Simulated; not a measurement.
# DyRu2Si2, PBE: a self-consistent calculation at fixed positions

Program: an electronic-structure code (development build), plane waves with its own PAW datasets. The cell matches entry 1527149 of the Crystallography Open Database, at 1.009 times its volume per atom.

## Input

Lengths are in Å, energies in eV and positions fractional. Keys for the starting density, mixing and convergence are left out.

```yaml
crystal:
  lattice:
    - [0.0, 4.143714, 0.0]
    - [4.143714, 0.0, 0.0]
    - [2.071857, 2.071857, -4.714465]
  atoms:
    - { symbol: Dy, position: [0.0, 0.0, 0.0] }
    - { symbol: Ru, position: [0.75, 0.25, 0.5] }
    - { symbol: Ru, position: [0.25, 0.75, 0.5] }
    - { symbol: Si, position: [0.354, 0.354, 0.292] }
    - { symbol: Si, position: [0.646, 0.646, 0.708] }
kpoints:
  mp_grid: { grid: [5, 5, 4], shift: [0.0, 0.0, 0.0] }
magnetization:
  spin_polarized: false
scf:
  occupations: { method: fermi_dirac }
  lower_state_search: "off"
hamiltonian:
  pseudopotentials: { kind: paw }
  xc: pbe
basis:
  ecutwfc: 420
```

## Result

- Free energy: -23634.5675 eV per cell, -4726.9135 eV per atom (its zero depends on the PAW datasets)
- Energy extrapolated to zero smearing: -23634.1515 eV per cell
- Valence electrons: 60
- k-points at the start of the run: 33
- Spin: not polarised

Electrons near each atom are the smooth valence density's integral over a sphere (radii in Å: Dy 1.40, Ru 1.40, Si 1.40). The spheres may overlap, only waves up to 11 Å⁻¹ are summed, and the values aren't ionic charges.

| Atom | Electrons |
|---|---|
| Dy 1 | 17.89 |
| Ru 2 | 15.72 |
| Ru 3 | 15.72 |
| Si 4 | 4.23 |
| Si 5 | 4.23 |

Long-wave Fourier components of the smooth valence density, as its integral over the cell times exp(-iG·r), in electrons:

| h k l | d, Å | Re | Im |
|---|---|---|---|
| 0 0 1 | 4.715 | -11.1 | 0.00 |
| 0 1 0 | 3.793 | 12.4 | 0.00 |
| 0 1 1 | 3.793 | 12.4 | 0.00 |
| 1 0 0 | 3.793 | 12.4 | 0.00 |
| 1 0 1 | 3.793 | 12.4 | 0.00 |
| 1 1 1 | 2.930 | -4.51 | 0.00 |
| 1 -1 0 | 2.930 | -4.51 | 0.00 |
| 0 1 2 | 2.504 | 12.0 | 0.00 |
| 0 1 -1 | 2.504 | 12.0 | 0.00 |
| 1 0 2 | 2.504 | 12.0 | 0.00 |
| 1 0 -1 | 2.504 | 12.0 | 0.00 |
| 1 1 0 | 2.489 | 26.4 | 0.00 |
| 1 1 2 | 2.489 | 26.4 | 0.00 |
| 1 -1 1 | 2.489 | 26.4 | 0.00 |

This state isn't known to be the ground state.
